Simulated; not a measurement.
# Si4Ag4Gd2, PBE: a self-consistent calculation at fixed positions

Program: an electronic-structure code (development build), plane waves with its own PAW datasets. The cell matches entry 1509806 of the Crystallography Open Database, at 0.967 times its volume per atom.

## Input

Lengths are in Å, energies in eV and positions fractional. Keys for the starting density, mixing and convergence are left out.

```yaml
crystal:
  lattice:
    - [-4.10455559, 4.10455559, 10.58917992]
    - [2.0522778, -2.0522778, 5.29458996]
    - [2.0522778, 2.0522778, -5.29458996]
  atoms:
    - { symbol: Si, position: [0.1875, 0.375, 0.0] }
    - { symbol: Si, position: [0.6875, 0.375, 0.0] }
    - { symbol: Si, position: [0.3125, 0.625, 0.0] }
    - { symbol: Si, position: [0.8125, 0.625, 0.0] }
    - { symbol: Ag, position: [0.375, 0.25, 0.5] }
    - { symbol: Ag, position: [0.875, 0.25, 0.5] }
    - { symbol: Ag, position: [0.125, 0.75, 0.5] }
    - { symbol: Ag, position: [0.625, 0.75, 0.5] }
    - { symbol: Gd, position: [0.0, 0.0, 0.0], spin: 7.0 }
    - { symbol: Gd, position: [0.5, 0.0, 0.0], spin: -7.0 }
kpoints:
  mp_grid: { grid: [3, 5, 6], shift: [0.5, 0.0, 0.0] }
magnetization:
  spin_polarized: true
scf:
  occupations: { method: fermi_dirac }
hamiltonian:
  pseudopotentials: { kind: paw }
  xc: pbe
basis:
  ecutwfc: 420
```

## Result

- Free energy: -51572.6159 eV per cell, -5157.2616 eV per atom (its zero depends on the PAW datasets)
- Energy extrapolated to zero smearing: -51572.5625 eV per cell
- Valence electrons: 128
- k-points at the start of the run: 46
- Spin: collinear
- Total spin moment of the cell: about 0.0 μB

Electrons near each atom are the smooth valence density's integral over a sphere (radii in Å: Si 1.40, Ag 1.40, Gd 1.40). The spheres may overlap, only waves up to 11 Å⁻¹ are summed, and the values aren't ionic charges. The spin moments are the program's own, from other spheres that don't overlap.

| Atom | Electrons | Spin moment, μB |
|---|---|---|
| Si 1 | 3.61 | 0.00 |
| Si 2 | 3.61 | 0.00 |
| Si 3 | 3.61 | 0.00 |
| Si 4 | 3.61 | 0.00 |
| Ag 5 | 18.50 | 0.00 |
| Ag 6 | 18.50 | 0.00 |
| Ag 7 | 18.50 | 0.00 |
| Ag 8 | 18.50 | 0.00 |
| Gd 9 | 15.69 | 6.96 |
| Gd 10 | 15.69 | -6.96 |

Long-wave Fourier components of the smooth valence density, as its integral over the cell times exp(-iG·r), in electrons:

| h k l | d, Å | Re | Im |
|---|---|---|---|
| 2 1 -1 | 5.295 | -36.5 | 0.00 |
| 2 0 -1 | 3.827 | 19.6 | 0.00 |
| 0 1 0 | 3.827 | 19.6 | 0.00 |
| 0 1 -1 | 3.827 | 19.6 | 0.00 |
| 2 0 0 | 3.827 | 19.6 | 0.00 |
| 0 0 1 | 2.902 | -25.3 | 0.00 |
| 2 -1 0 | 2.902 | -25.3 | 0.00 |
| 4 1 -2 | 2.676 | 20.7 | 0.00 |
| 2 2 -1 | 2.676 | 20.7 | 0.00 |
| 2 2 -2 | 2.676 | 20.7 | 0.00 |
| 4 1 -1 | 2.676 | 20.7 | 0.00 |
| 4 2 -2 | 2.647 | 61.0 | 0.00 |
| 2 1 -2 | 2.545 | 61.5 | 0.00 |
| 0 2 -1 | 2.545 | 61.5 | 0.00 |

This state isn't known to be the ground state.
